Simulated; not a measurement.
# Au8Ba6Ni2, r2SCAN: a self-consistent calculation at fixed positions

Program: an electronic-structure code (development build), plane waves with its own PAW datasets. The cell is a known structure type with other elements put in, then strained and with its atoms displaced. It was generated, and needn't be a real material.

## Input

Lengths are in Å, energies in eV and positions fractional. Keys for the starting density, mixing and convergence are left out.

```yaml
crystal:
  lattice:
    - [7.820163, -0.078962, -0.000797]
    - [3.008118, 7.046686, 0.022776]
    - [3.059482, 1.991292, 7.125509]
  atoms:
    - { symbol: Au, position: [0.016885, 0.485059, 0.261487] }
    - { symbol: Au, position: [0.26973, 0.987235, 0.498788] }
    - { symbol: Au, position: [0.498684, 0.249564, 0.987332] }
    - { symbol: Au, position: [0.045451, 0.49166, 0.709231] }
    - { symbol: Au, position: [0.747092, 0.99566, 0.50676] }
    - { symbol: Au, position: [0.462654, 0.714877, 0.009522] }
    - { symbol: Ba, position: [0.675882, 0.827665, 0.247341] }
    - { symbol: Ba, position: [0.259094, 0.650121, 0.839238] }
    - { symbol: Ba, position: [0.828735, 0.24731, 0.665494] }
    - { symbol: Ba, position: [0.34751, 0.146273, 0.743961] }
    - { symbol: Ba, position: [0.77727, 0.325903, 0.149833] }
    - { symbol: Ba, position: [0.153198, 0.778907, 0.342346] }
    - { symbol: Au, position: [0.988871, 0.997617, 0.998306] }
    - { symbol: Au, position: [0.485699, 0.525417, 0.488321] }
    - { symbol: Ni, position: [0.269195, 0.23429, 0.236213] }
    - { symbol: Ni, position: [0.747624, 0.768264, 0.76155] }
kpoints:
  mp_grid: { grid: [3, 3, 3], shift: [0.0, 0.5, 0.0] }
magnetization:
  spin_polarized: false
scf:
  occupations: { method: fermi_dirac, width: 0.019 }
  lower_state_search: "off"
hamiltonian:
  pseudopotentials: { kind: paw }
  xc: r2scan
basis:
  ecutwfc: 500
```

## Result

- Free energy: -152785.1664 eV per cell, -9549.0729 eV per atom (its zero depends on the PAW datasets)
- Energy extrapolated to zero smearing: -152785.1599 eV per cell
- Valence electrons: 248
- k-points at the start of the run: 14
- Spin: not polarised

Electrons near each atom are the smooth valence density's integral over a sphere (radii in Å: Au 1.40, Ba 1.40, Ni 1.38). The spheres may overlap, only waves up to 11 Å⁻¹ are summed, and the values aren't ionic charges.

| Atom | Electrons |
|---|---|
| Au 1 | 18.14 |
| Au 2 | 18.14 |
| Au 3 | 18.23 |
| Au 4 | 18.04 |
| Au 5 | 18.24 |
| Au 6 | 18.06 |
| Ba 7 | 7.52 |
| Ba 8 | 7.58 |
| Ba 9 | 7.50 |
| Ba 10 | 7.53 |
| Ba 11 | 7.48 |
| Ba 12 | 7.56 |
| Au 13 | 18.06 |
| Au 14 | 18.02 |
| Ni 15 | 18.54 |
| Ni 16 | 18.03 |

Long-wave Fourier components of the smooth valence density, as its integral over the cell times exp(-iG·r), in electrons:

| h k l | d, Å | Re | Im |
|---|---|---|---|
| 0 0 1 | 7.119 | -2.63 | -0.11 |
| 1 0 0 | 6.948 | -4.00 | -10.0 |
| 0 1 0 | 6.802 | 1.92 | 1.86 |
| 1 1 1 | 5.997 | 2.23 | 3.00 |
| 1 0 1 | 5.833 | -23.7 | -0.69 |
| 0 1 1 | 5.779 | -20.3 | -3.00 |
| 1 1 0 | 5.724 | -16.9 | 7.10 |
| 1 0 -1 | 4.407 | 13.6 | 0.83 |
| 0 1 -1 | 4.354 | 16.0 | -6.36 |
| 1 -1 0 | 4.298 | 14.7 | 11.2 |
| 1 1 2 | 3.936 | 82.0 | 4.48 |
| 2 1 1 | 3.861 | 70.1 | -4.86 |
| 1 2 1 | 3.795 | 74.3 | 4.07 |
| 1 1 -1 | 3.708 | 16.4 | 2.71 |

This state isn't known to be the ground state.
